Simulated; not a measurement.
# Br12Ru4, r2SCAN: a self-consistent calculation at fixed positions

Program: an electronic-structure code (development build), plane waves with its own PAW datasets. The cell is a known structure type with other elements put in, then strained and with its atoms displaced. It was generated, and needn't be a real material.

## Input

Lengths are in Å, energies in eV and positions fractional. Keys for the starting density, mixing and convergence are left out.

```yaml
crystal:
  lattice:
    - [-3.610247, 5.169833, 0.08022]
    - [3.468041, 0.069506, 10.856607]
    - [3.59071, 5.155991, -0.008199]
  atoms:
    - { symbol: Br, position: [0.26945, 0.076399, 0.498788] }
    - { symbol: Br, position: [0.75348, 0.088606, 0.958493] }
    - { symbol: Br, position: [0.004125, 0.445498, 0.776653] }
    - { symbol: Br, position: [0.423305, 0.43781, 0.329306] }
    - { symbol: Br, position: [0.701315, 0.899834, 0.577152] }
    - { symbol: Br, position: [0.215649, 0.914334, 0.036684] }
    - { symbol: Br, position: [0.013367, 0.568552, 0.225758] }
    - { symbol: Br, position: [0.518375, 0.5618, 0.716282] }
    - { symbol: Ru, position: [0.045013, 0.10257, 0.169158] }
    - { symbol: Ru, position: [0.208346, 0.401709, 0.071053] }
    - { symbol: Ru, position: [0.969558, 0.926047, 0.801927] }
    - { symbol: Ru, position: [0.795519, 0.587928, 0.969943] }
    - { symbol: Br, position: [0.347481, 0.244762, 0.91319] }
    - { symbol: Br, position: [0.877665, 0.24497, 0.388214] }
    - { symbol: Br, position: [0.616841, 0.742956, 0.124644] }
    - { symbol: Br, position: [0.099001, 0.743051, 0.668702] }
kpoints:
  mp_grid: { grid: [3, 2, 3], shift: [0.5, 0.0, 0.0] }
magnetization:
  spin_polarized: false
scf:
  occupations: { method: fermi_dirac, width: 0.0133 }
  lower_state_search: "off"
hamiltonian:
  pseudopotentials: { kind: paw }
  xc: r2scan
basis:
  ecutwfc: 500
```

## Result

- Free energy: -57080.4978 eV per cell, -3567.5311 eV per atom (its zero depends on the PAW datasets)
- Energy extrapolated to zero smearing: -57080.4936 eV per cell
- Valence electrons: 148
- k-points at the start of the run: 10
- Spin: not polarised

Electrons near each atom are the smooth valence density's integral over a sphere (radii in Å: Br 1.40, Ru 1.40). The spheres may overlap, only waves up to 11 Å⁻¹ are summed, and the values aren't ionic charges.

| Atom | Electrons |
|---|---|
| Br 1 | 6.15 |
| Br 2 | 6.05 |
| Br 3 | 6.15 |
| Br 4 | 6.11 |
| Br 5 | 6.04 |
| Br 6 | 6.09 |
| Br 7 | 6.14 |
| Br 8 | 6.08 |
| Ru 9 | 15.05 |
| Ru 10 | 15.12 |
| Ru 11 | 15.04 |
| Ru 12 | 15.12 |
| Br 13 | 6.42 |
| Br 14 | 6.16 |
| Br 15 | 6.14 |
| Br 16 | 6.17 |

Long-wave Fourier components of the smooth valence density, as the integral over the cell of the density times exp(-iG·r), in electrons:

| h k l | d, Å | Re | Im |
|---|---|---|---|
| 0 1 0 | 10.898 | -1.69 | -1.84 |
| 1 0 0 | 5.750 | 34.7 | -3.98 |
| 0 0 1 | 5.708 | 36.6 | 1.05 |
| 0 1 1 | 5.674 | -29.4 | 4.89 |
| 1 -1 0 | 5.669 | 34.9 | 2.87 |
| 0 2 0 | 5.449 | 25.8 | -3.05 |
| 1 0 1 | 5.162 | 3.34 | 0.26 |
| 1 1 1 | 4.691 | -27.0 | 2.09 |
| 1 1 0 | 4.651 | -4.68 | -1.68 |
| 1 -1 1 | 4.641 | 30.2 | -1.69 |
| 0 1 -1 | 4.605 | 8.15 | -6.64 |
| 0 2 1 | 4.551 | -2.28 | 0.68 |
| 1 -2 0 | 4.526 | -6.23 | 1.24 |
| 1 2 1 | 3.774 | 6.63 | 1.94 |

This state isn't known to be the ground state.
